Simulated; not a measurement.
# Sn4Sb4, a composed functional: a self-consistent calculation at fixed positions

Program: an electronic-structure code (development build), plane waves with its own PAW datasets. The cell is strained, with displaced atoms. It was generated, and needn't be a real material.

## Input

Lengths are in Å, energies in eV and positions fractional. Keys for the starting density, mixing and convergence are left out.

```yaml
crystal:
  lattice:
    - [6.241309, 0.110982, -0.002678]
    - [0.178515, 6.103894, -0.024744]
    - [0.06605, 0.041813, 6.325086]
  atoms:
    - { symbol: Sn, position: [0.029746, 0.983865, 0.019054] }
    - { symbol: Sn, position: [0.506969, 0.493683, 0.034182] }
    - { symbol: Sn, position: [0.014028, 0.459798, 0.491776] }
    - { symbol: Sn, position: [0.522935, 0.981476, 0.472682] }
    - { symbol: Sb, position: [0.479156, 0.476337, 0.522418] }
    - { symbol: Sb, position: [0.0175, 0.972313, 0.493946] }
    - { symbol: Sb, position: [0.520941, 0.993475, 0.983157] }
    - { symbol: Sb, position: [0.036918, 0.513583, 0.971096] }
kpoints:
  mp_grid: { grid: [3, 3, 3], shift: [0.5, 0.0, 0.5] }
magnetization:
  spin_polarized: false
scf:
  occupations: { method: fermi_dirac, width: 0.0101 }
  lower_state_search: "off"
hamiltonian:
  pseudopotentials: { kind: paw }
  xc: { exchange: { rpbe: 0.77, slater: 0.23 }, correlation: lyp }
basis:
  ecutwfc: 420
```

## Result

- Free energy: -49680.9570 eV per cell, -6210.1196 eV per atom (its zero depends on the PAW datasets)
- Energy extrapolated to zero smearing: -49680.9559 eV per cell
- Valence electrons: 116
- k-points at the start of the run: 14
- Spin: not polarised

Electrons near each atom are the smooth valence density's integral over a sphere (radii in Å: Sn 1.40, Sb 1.40). The spheres may overlap, only waves up to 11 Å⁻¹ are summed, and the values aren't ionic charges.

| Atom | Electrons |
|---|---|
| Sn 1 | 12.17 |
| Sn 2 | 12.15 |
| Sn 3 | 12.18 |
| Sn 4 | 12.15 |
| Sb 5 | 13.08 |
| Sb 6 | 13.08 |
| Sb 7 | 13.07 |
| Sb 8 | 13.09 |

Long-wave Fourier components of the smooth valence density, as its integral over the cell times exp(-iG·r), in electrons:

| h k l | d, Å | Re | Im |
|---|---|---|---|
| 0 0 1 | 6.325 | -0.32 | -1.64 |
| 1 0 0 | 6.235 | -0.31 | -5.43 |
| 0 1 0 | 6.100 | 0.21 | 1.08 |
| 1 1 0 | 4.466 | 0.25 | 6.12 |
| 1 0 1 | 4.463 | -0.11 | 0.62 |
| 1 0 -1 | 4.418 | -1.24 | -1.46 |
| 0 1 1 | 4.396 | 0.30 | 0.06 |
| 0 1 -1 | 4.386 | -0.09 | 6.28 |
| 1 -1 0 | 4.261 | 0.31 | 2.54 |
| 1 1 1 | 3.664 | -3.85 | -1.83 |
| 1 1 -1 | 3.633 | -1.46 | 3.93 |
| 1 -1 1 | 3.543 | -4.38 | -5.48 |
| 1 -1 -1 | 3.526 | -3.47 | 0.21 |
| 0 0 2 | 3.163 | 68.3 | 1.55 |

This state isn't known to be the ground state.
